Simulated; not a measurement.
# Rb2F6Ge, r2SCAN: a self-consistent calculation at fixed positions

Program: an electronic-structure code (development build), plane waves with its own PAW datasets. The cell is a slab in vacuum. It was generated, and needn't be a real material.

## Input

Lengths are in Å, energies in eV and positions fractional. Keys for the starting density, mixing and convergence are left out.

```yaml
crystal:
  lattice:
    - [4.643079, 0.0, 0.0]
    - [-0.082233, -5.625764, 0.0]
    - [0.0, 0.0, 20.49911361]
  atoms:
    - { symbol: Rb, position: [0.741268, 0.221791, 0.58534793] }
    - { symbol: Rb, position: [0.384703, 0.262202, 0.41465208] }
    - { symbol: F, position: [0.218388, 0.496386, 0.53495788] }
    - { symbol: F, position: [0.250654, 0.99595, 0.53576394] }
    - { symbol: F, position: [0.22737, 0.763324, 0.42847687] }
    - { symbol: F, position: [0.747708, 0.93714, 0.48028997] }
    - { symbol: F, position: [0.82228, 0.747586, 0.56285347] }
    - { symbol: F, position: [0.794867, 0.504536, 0.46914992] }
    - { symbol: Ge, position: [0.001844, 0.756025, 0.50496291] }
kpoints:
  mp_grid: { grid: [4, 3, 1], shift: [0.0, 0.5, 0.0] }
magnetization:
  spin_polarized: false
scf:
  occupations: { method: fermi_dirac, width: 0.069 }
  lower_state_search: "off"
hamiltonian:
  pseudopotentials: { kind: paw }
  xc: r2scan
efield:
  axis: 3
  dipole_correction: true
  amplitude: -0.108
basis:
  ecutwfc: 500
```

## Result

- Free energy: -15722.6094 eV per cell, -1746.9566 eV per atom (its zero depends on the PAW datasets)
- Energy extrapolated to zero smearing: -15722.6094 eV per cell
- Valence electrons: 74
- k-points at the start of the run: 7
- Spin: not polarised

Electrons near each atom are the smooth valence density's integral over a sphere (radii in Å: Rb 1.40, F 0.96, Ge 1.40). The spheres may overlap, only waves up to 11 Å⁻¹ are summed, and the values aren't ionic charges.

| Atom | Electrons |
|---|---|
| Rb 1 | 7.47 |
| Rb 2 | 7.47 |
| F 3 | 6.76 |
| F 4 | 6.76 |
| F 5 | 6.74 |
| F 6 | 6.91 |
| F 7 | 7.13 |
| F 8 | 6.79 |
| Ge 9 | 17.07 |

Long-wave Fourier components of the smooth valence density, as the integral over the cell of the density times exp(-iG·r), in electrons:

| h k l | d, Å | Re | Im |
|---|---|---|---|
| 0 0 1 | 20.499 | -69.2 | 0.94 |
| 0 0 2 | 10.250 | 56.2 | -1.94 |
| 0 0 3 | 6.833 | -38.8 | 3.01 |
| 0 1 0 | 5.626 | 1.01 | 14.5 |
| 0 1 1 | 5.425 | -0.62 | -14.0 |
| 0 1 -1 | 5.425 | -1.23 | -16.3 |
| 0 0 4 | 5.125 | 21.5 | -4.07 |
| 0 1 2 | 4.932 | 0.31 | 14.5 |
| 0 1 -2 | 4.932 | 1.15 | 18.5 |
| 1 0 0 | 4.643 | 12.9 | 1.15 |
| 1 0 1 | 4.528 | -18.6 | 1.95 |
| 1 0 -1 | 4.528 | -7.84 | -4.31 |
| 0 1 3 | 4.343 | -0.31 | -15.1 |
| 0 1 -3 | 4.343 | -0.75 | -19.9 |

This state isn't known to be the ground state.
